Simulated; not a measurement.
# Y2B12, PBE: a self-consistent calculation at fixed positions

Program: an electronic-structure code (development build), plane waves with its own PAW datasets. The cell is a slab in vacuum. It was generated, and needn't be a real material.

## Input

Lengths are in Å, energies in eV and positions fractional. Keys for the starting density, mixing and convergence are left out.

```yaml
crystal:
  lattice:
    - [4.414802, 0.0, 0.0]
    - [-0.074428, -4.038921, 0.0]
    - [0.0, 0.0, 17.718751]
  atoms:
    - { symbol: "Y", position: [0.983955, 0.013916, 0.081219] }
    - { symbol: "Y", position: [0.96057, 0.016795, 0.309411] }
    - { symbol: B, position: [0.182108, 0.514395, 0.197408] }
    - { symbol: B, position: [0.153466, 0.511363, 0.426507] }
    - { symbol: B, position: [0.490457, 0.501706, 0.12813] }
    - { symbol: B, position: [0.452618, 0.505019, 0.356476] }
    - { symbol: B, position: [0.774332, 0.516629, 0.194013] }
    - { symbol: B, position: [0.735297, 0.502683, 0.426775] }
    - { symbol: B, position: [0.491246, 0.499614, 0.032456] }
    - { symbol: B, position: [0.473481, 0.514539, 0.260724] }
    - { symbol: B, position: [0.477446, 0.211298, 0.1941] }
    - { symbol: B, position: [0.45321, 0.225011, 0.426481] }
    - { symbol: B, position: [0.474628, 0.808034, 0.193755] }
    - { symbol: B, position: [0.442199, 0.820679, 0.423985] }
kpoints:
  mp_grid: { grid: [4, 5, 1], shift: [0.0, 0.0, 0.0] }
magnetization:
  spin_polarized: false
scf:
  occupations: { method: fermi_dirac }
  lower_state_search: "off"
hamiltonian:
  pseudopotentials: { kind: paw }
  xc: pbe
basis:
  ecutwfc: 420
```

## Result

- Free energy: -9564.9983 eV per cell, -683.2142 eV per atom (its zero depends on the PAW datasets)
- Energy extrapolated to zero smearing: -9564.9035 eV per cell
- Valence electrons: 58
- k-points at the start of the run: 11
- Spin: not polarised

Electrons near each atom are the smooth valence density's integral over a sphere (radii in Å: Y 1.40, B 1.15). The spheres may overlap, only waves up to 11 Å⁻¹ are summed, and the values aren't ionic charges.

| Atom | Electrons |
|---|---|
| Y 1 | 8.64 |
| Y 2 | 8.65 |
| B 3 | 3.39 |
| B 4 | 3.03 |
| B 5 | 3.66 |
| B 6 | 3.51 |
| B 7 | 3.41 |
| B 8 | 3.11 |
| B 9 | 2.43 |
| B 10 | 3.69 |
| B 11 | 3.69 |
| B 12 | 3.44 |
| B 13 | 3.71 |
| B 14 | 3.21 |

Long-wave Fourier components of the smooth valence density, as its integral over the cell times exp(-iG·r), in electrons:

| h k l | d, Å | Re | Im |
|---|---|---|---|
| 0 0 1 | 17.719 | 1.78 | -39.3 |
| 0 0 2 | 8.859 | -4.85 | -0.66 |
| 0 0 3 | 5.906 | 0.73 | -11.1 |
| 0 0 4 | 4.430 | -4.26 | -0.28 |
| 1 0 0 | 4.414 | -0.11 | -0.15 |
| 1 0 1 | 4.283 | 3.17 | 0.61 |
| 1 0 -1 | 4.283 | 2.86 | 1.21 |
| 0 1 0 | 4.039 | 0.09 | -0.79 |
| 1 0 2 | 3.951 | 0.28 | -1.66 |
| 1 0 -2 | 3.951 | -0.54 | 0.41 |
| 0 1 1 | 3.938 | 2.47 | -0.63 |
| 0 1 -1 | 3.938 | 3.28 | 0.33 |
| 0 1 2 | 3.675 | -0.14 | -1.33 |
| 0 1 -2 | 3.675 | -0.33 | 0.76 |

This state isn't known to be the ground state.
